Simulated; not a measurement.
# CoF3, LDA: a self-consistent calculation at fixed positions

Program: an electronic-structure code (development build), plane waves with its own PAW datasets. The cell is a known structure type with other elements put in, at an estimated volume. It was generated, and needn't be a real material.

## Input

Lengths are in Å, energies in eV and positions fractional. Keys for the starting density, mixing and convergence are left out.

```yaml
crystal:
  lattice:
    - [3.74143851, 0.0, 0.0]
    - [0.0, 3.74143851, 0.0]
    - [0.0, 0.0, 3.74143851]
  atoms:
    - { symbol: Co, position: [0.0, 0.0, 0.0], spin: 4.0 }
    - { symbol: F, position: [0.5, 0.0, 0.0] }
    - { symbol: F, position: [0.0, 0.5, 0.0] }
    - { symbol: F, position: [0.0, 0.0, 0.5] }
kpoints:
  mp_grid: { grid: [5, 5, 5], shift: [0.0, 0.0, 0.0] }
magnetization:
  spin_polarized: true
scf:
  occupations: { method: fermi_dirac, width: 0.0654 }
hamiltonian:
  pseudopotentials: { kind: paw }
  xc: lda
basis:
  ecutwfc: 420
```

## Result

- Free energy: -7442.2532 eV per cell, -1860.5633 eV per atom (its zero depends on the PAW datasets)
- Energy extrapolated to zero smearing: -7442.2234 eV per cell
- Valence electrons: 38
- k-points at the start of the run: 10
- Spin: collinear
- Total spin moment of the cell: about 3.1 μB

Electrons near each atom are the smooth valence density's integral over a sphere (radii in Å: Co 1.39, F 0.96). The spheres may overlap, only waves up to 11 Å⁻¹ are summed, and the values aren't ionic charges. The spin moments are the program's own, from other spheres that don't overlap.

| Atom | Electrons | Spin moment, μB |
|---|---|---|
| Co 1 | 17.63 | 2.43 |
| F 2 | 6.70 | 0.16 |
| F 3 | 6.70 | 0.16 |
| F 4 | 6.70 | 0.16 |

Long-wave Fourier components of the smooth valence density, as the integral over the cell of the density times exp(-iG·r), in electrons:

| h k l | d, Å | Re | Im |
|---|---|---|---|
| 0 0 1 | 3.741 | 19.4 | 0.00 |
| 0 1 0 | 3.741 | 19.4 | 0.00 |
| 1 0 0 | 3.741 | 19.4 | 0.00 |
| 0 1 1 | 2.646 | 6.44 | 0.00 |
| 0 1 -1 | 2.646 | 6.44 | 0.00 |
| 1 0 1 | 2.646 | 6.44 | 0.00 |
| 1 0 -1 | 2.646 | 6.44 | 0.00 |
| 1 1 0 | 2.646 | 6.44 | 0.00 |
| 1 -1 0 | 2.646 | 6.44 | 0.00 |
| 1 1 1 | 2.160 | -2.71 | 0.00 |
| 1 1 -1 | 2.160 | -2.71 | 0.00 |
| 1 -1 1 | 2.160 | -2.71 | 0.00 |
| 1 -1 -1 | 2.160 | -2.71 | 0.00 |
| 0 0 2 | 1.871 | 20.0 | 0.00 |

This state isn't known to be the ground state.
